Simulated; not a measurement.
# K15F16, PBE: a self-consistent calculation at fixed positions

Program: an electronic-structure code (development build), plane waves with its own PAW datasets. The cell is a crystal's, with a point defect. It was generated, and needn't be a real material.

## Input

Lengths are in Å, energies in eV and positions fractional. Keys for the starting density, mixing and convergence are left out.

```yaml
crystal:
  lattice:
    - [-5.31809359, 5.31809359, 5.31809359]
    - [5.31809359, -5.31809359, 5.31809359]
    - [5.31809359, 5.31809359, -5.31809359]
  atoms:
    - { symbol: K, position: [0.0, 0.25, 0.75] }
    - { symbol: K, position: [0.0, 0.5, 0.5] }
    - { symbol: K, position: [0.0, 0.75, 0.25] }
    - { symbol: K, position: [0.25, 0.0, 0.75] }
    - { symbol: K, position: [0.25, 0.25, 0.5] }
    - { symbol: K, position: [0.25, 0.5, 0.25] }
    - { symbol: K, position: [0.25, 0.75, 0.0] }
    - { symbol: K, position: [0.5, 0.0, 0.5] }
    - { symbol: K, position: [0.5, 0.25, 0.25] }
    - { symbol: K, position: [0.5, 0.5, 0.0] }
    - { symbol: K, position: [0.5, 0.75, 0.75] }
    - { symbol: K, position: [0.75, 0.0, 0.25] }
    - { symbol: K, position: [0.75, 0.25, 0.0] }
    - { symbol: K, position: [0.75, 0.5, 0.75] }
    - { symbol: K, position: [0.75, 0.75, 0.5] }
    - { symbol: F, position: [0.5, 0.5, 0.5] }
    - { symbol: F, position: [0.5, 0.75, 0.25] }
    - { symbol: F, position: [0.5, 0.0, 0.0] }
    - { symbol: F, position: [0.5, 0.25, 0.75] }
    - { symbol: F, position: [0.75, 0.5, 0.25] }
    - { symbol: F, position: [0.75, 0.75, 0.0], spin: 0.1667 }
    - { symbol: F, position: [0.75, 0.0, 0.75], spin: 0.1667 }
    - { symbol: F, position: [0.75, 0.25, 0.5] }
    - { symbol: F, position: [0.0, 0.5, 0.0] }
    - { symbol: F, position: [0.0, 0.75, 0.75], spin: 0.1667 }
    - { symbol: F, position: [0.0, 0.0, 0.5] }
    - { symbol: F, position: [0.0, 0.25, 0.25], spin: 0.1667 }
    - { symbol: F, position: [0.25, 0.5, 0.75] }
    - { symbol: F, position: [0.25, 0.75, 0.5] }
    - { symbol: F, position: [0.25, 0.0, 0.25], spin: 0.1667 }
    - { symbol: F, position: [0.25, 0.25, 0.0], spin: 0.1667 }
kpoints:
  mp_grid: { grid: [3, 3, 3], shift: [0.0, 0.0, 0.0] }
magnetization:
  spin_polarized: true
scf:
  occupations: { method: gaussian, width: 0.0374 }
hamiltonian:
  pseudopotentials: { kind: paw }
  xc: pbe
basis:
  ecutwfc: 420
```

## Result

- Free energy: -36036.8816 eV per cell, -1162.4801 eV per atom (its zero depends on the PAW datasets)
- Energy extrapolated to zero smearing: -36036.8717 eV per cell
- Valence electrons: 247
- k-points at the start of the run: 4
- Spin: collinear

Electrons near each atom are the smooth valence density's integral over a sphere (radii in Å: K 1.40, F 0.96). The spheres may overlap, only waves up to 11 Å⁻¹ are summed, and the values aren't ionic charges. The spin moments are the program's own, from other spheres that don't overlap.

| Atom | Electrons | Spin moment, μB |
|---|---|---|
| K 1 | 7.87 | 0.00 |
| K 2 | 7.88 | 0.00 |
| K 3 | 7.87 | 0.00 |
| K 4 | 7.87 | 0.00 |
| K 5 | 7.87 | 0.00 |
| K 6 | 7.87 | 0.00 |
| K 7 | 7.87 | 0.00 |
| K 8 | 7.88 | 0.00 |
| K 9 | 7.87 | 0.00 |
| K 10 | 7.88 | 0.00 |
| K 11 | 7.87 | 0.00 |
| K 12 | 7.87 | 0.00 |
| K 13 | 7.87 | 0.00 |
| K 14 | 7.87 | 0.00 |
| K 15 | 7.87 | 0.00 |
| F 16 | 6.69 | 0.01 |
| F 17 | 6.69 | 0.01 |
| F 18 | 6.69 | 0.01 |
| F 19 | 6.69 | 0.01 |
| F 20 | 6.69 | 0.01 |
| F 21 | 6.63 | 0.15 |
| F 22 | 6.63 | 0.15 |
| F 23 | 6.69 | 0.01 |
| F 24 | 6.69 | 0.01 |
| F 25 | 6.63 | 0.15 |
| F 26 | 6.69 | 0.01 |
| F 27 | 6.63 | 0.15 |
| F 28 | 6.69 | 0.01 |
| F 29 | 6.69 | 0.01 |
| F 30 | 6.63 | 0.15 |
| F 31 | 6.63 | 0.15 |

Long-wave Fourier components of the smooth valence density, as its integral over the cell times exp(-iG·r), in electrons:

| h k l | d, Å | Re | Im |
|---|---|---|---|
| 0 0 1 | 7.521 | -7.88 | 0.00 |
| 0 1 0 | 7.521 | -7.88 | 0.00 |
| 0 1 -1 | 7.521 | -7.88 | 0.00 |
| 1 0 0 | 7.521 | -7.88 | 0.00 |
| 1 0 -1 | 7.521 | -7.88 | 0.00 |
| 1 -1 0 | 7.521 | -7.88 | 0.00 |
| 1 1 -1 | 5.318 | -7.20 | 0.00 |
| 1 -1 1 | 5.318 | -7.20 | 0.00 |
| 1 -1 -1 | 5.318 | -7.20 | 0.00 |
| 0 1 1 | 4.342 | -6.40 | 0.00 |
| 0 1 -2 | 4.342 | -6.40 | 0.00 |
| 0 2 -1 | 4.342 | -6.40 | 0.00 |
| 1 0 1 | 4.342 | -6.40 | 0.00 |
| 1 0 -2 | 4.342 | -6.40 | 0.00 |

This state isn't known to be the ground state.
